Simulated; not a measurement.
# W4Cl23, a composed functional: a self-consistent calculation at fixed positions

Program: an electronic-structure code (development build), plane waves with its own PAW datasets. The cell is a crystal's, with a point defect. It was generated, and needn't be a real material.

## Input

Lengths are in Å, energies in eV and positions fractional. Keys for the starting density, mixing and convergence are left out.

```yaml
crystal:
  lattice:
    - [8.956254, 5.16938, -0.003029]
    - [-5.923467, 3.367405, -5.371814]
    - [0.050313, 6.802164, 5.359309]
  atoms:
    - { symbol: W, position: [0.000348, 0.007584, 0.002469] }
    - { symbol: W, position: [0.996104, 0.497296, 0.506119] }
    - { symbol: W, position: [0.500063, 0.745575, 0.744376] }
    - { symbol: W, position: [0.498111, 0.249345, 0.249488] }
    - { symbol: Cl, position: [0.066068, 0.449152, 0.695636] }
    - { symbol: Cl, position: [0.57075, 0.710137, 0.946688] }
    - { symbol: Cl, position: [0.565647, 0.202138, 0.443752] }
    - { symbol: Cl, position: [0.262077, 0.689181, 0.946454] }
    - { symbol: Cl, position: [0.270165, 0.200661, 0.441427] }
    - { symbol: Cl, position: [0.77193, 0.953551, 0.190302] }
    - { symbol: Cl, position: [0.779172, 0.449984, 0.693539] }
    - { symbol: Cl, position: [0.416273, 0.484147, 0.724952] }
    - { symbol: Cl, position: [0.422796, 0.978386, 0.221201] }
    - { symbol: Cl, position: [0.919518, 0.234676, 0.480878] }
    - { symbol: Cl, position: [0.922738, 0.727819, 0.969421] }
    - { symbol: Cl, position: [0.428552, 0.7941, 0.561418] }
    - { symbol: Cl, position: [0.436408, 0.303417, 0.058665] }
    - { symbol: Cl, position: [0.926909, 0.051084, 0.809126] }
    - { symbol: Cl, position: [0.929415, 0.541452, 0.303614] }
    - { symbol: Cl, position: [0.229282, 0.544415, 0.29993] }
    - { symbol: Cl, position: [0.233299, 0.047043, 0.804351] }
    - { symbol: Cl, position: [0.725954, 0.800767, 0.559243] }
    - { symbol: Cl, position: [0.728307, 0.298767, 0.05996] }
    - { symbol: Cl, position: [0.08769, 0.281449, 0.022796] }
    - { symbol: Cl, position: [0.077435, 0.764009, 0.531784] }
    - { symbol: Cl, position: [0.578434, 0.016303, 0.775112] }
    - { symbol: Cl, position: [0.580338, 0.523692, 0.279716] }
kpoints:
  mp_grid: { grid: [2, 3, 3], shift: [0.5, 0.0, 0.0] }
magnetization:
  spin_polarized: false
scf:
  occupations: { method: fermi_dirac }
  lower_state_search: "off"
hamiltonian:
  pseudopotentials: { kind: paw }
  xc: { exchange: r2scan, correlation: pbe }
basis:
  ecutwfc: 500
```

## Result

- Free energy: -66526.9268 eV per cell, -2463.9603 eV per atom (its zero depends on the PAW datasets)
- Energy extrapolated to zero smearing: -66526.7908 eV per cell
- Valence electrons: 217
- k-points at the start of the run: 9
- Spin: not polarised

Electrons near each atom are the smooth valence density's integral over a sphere (radii in Å: W 1.40, Cl 1.28). The spheres may overlap, only waves up to 11 Å⁻¹ are summed, and the values aren't ionic charges.

| Atom | Electrons |
|---|---|
| W 1 | 12.80 |
| W 2 | 13.34 |
| W 3 | 13.29 |
| W 4 | 13.20 |
| Cl 5 | 6.40 |
| Cl 6 | 6.35 |
| Cl 7 | 6.39 |
| Cl 8 | 6.34 |
| Cl 9 | 6.39 |
| Cl 10 | 6.37 |
| Cl 11 | 6.48 |
| Cl 12 | 6.45 |
| Cl 13 | 6.37 |
| Cl 14 | 6.46 |
| Cl 15 | 6.30 |
| Cl 16 | 6.43 |
| Cl 17 | 6.42 |
| Cl 18 | 6.31 |
| Cl 19 | 6.35 |
| Cl 20 | 6.34 |
| Cl 21 | 6.31 |
| Cl 22 | 6.43 |
| Cl 23 | 6.39 |
| Cl 24 | 6.34 |
| Cl 25 | 6.41 |
| Cl 26 | 6.39 |
| Cl 27 | 6.36 |

Long-wave Fourier components of the smooth valence density, as its integral over the cell times exp(-iG·r), in electrons:

| h k l | d, Å | Re | Im |
|---|---|---|---|
| 1 0 0 | 8.703 | -5.72 | 2.69 |
| 0 1 0 | 7.931 | -7.93 | -2.71 |
| 0 0 1 | 7.914 | -1.90 | 6.80 |
| 1 -1 0 | 7.548 | -5.97 | 6.20 |
| 1 0 1 | 7.541 | 0.94 | 7.06 |
| 1 -1 1 | 6.350 | 1.25 | 5.18 |
| 0 1 1 | 5.872 | -4.60 | 4.15 |
| 0 1 -1 | 5.367 | 50.1 | -5.57 |
| 1 1 0 | 4.960 | -6.78 | 0.42 |
| 1 0 -1 | 4.954 | -3.27 | -5.56 |
| 2 -1 1 | 4.922 | 61.7 | 3.95 |
| 1 1 1 | 4.870 | 56.0 | 6.51 |
| 1 -1 -1 | 4.865 | 53.8 | -0.71 |
| 2 0 1 | 4.682 | 0.82 | 3.52 |

This state isn't known to be the ground state.
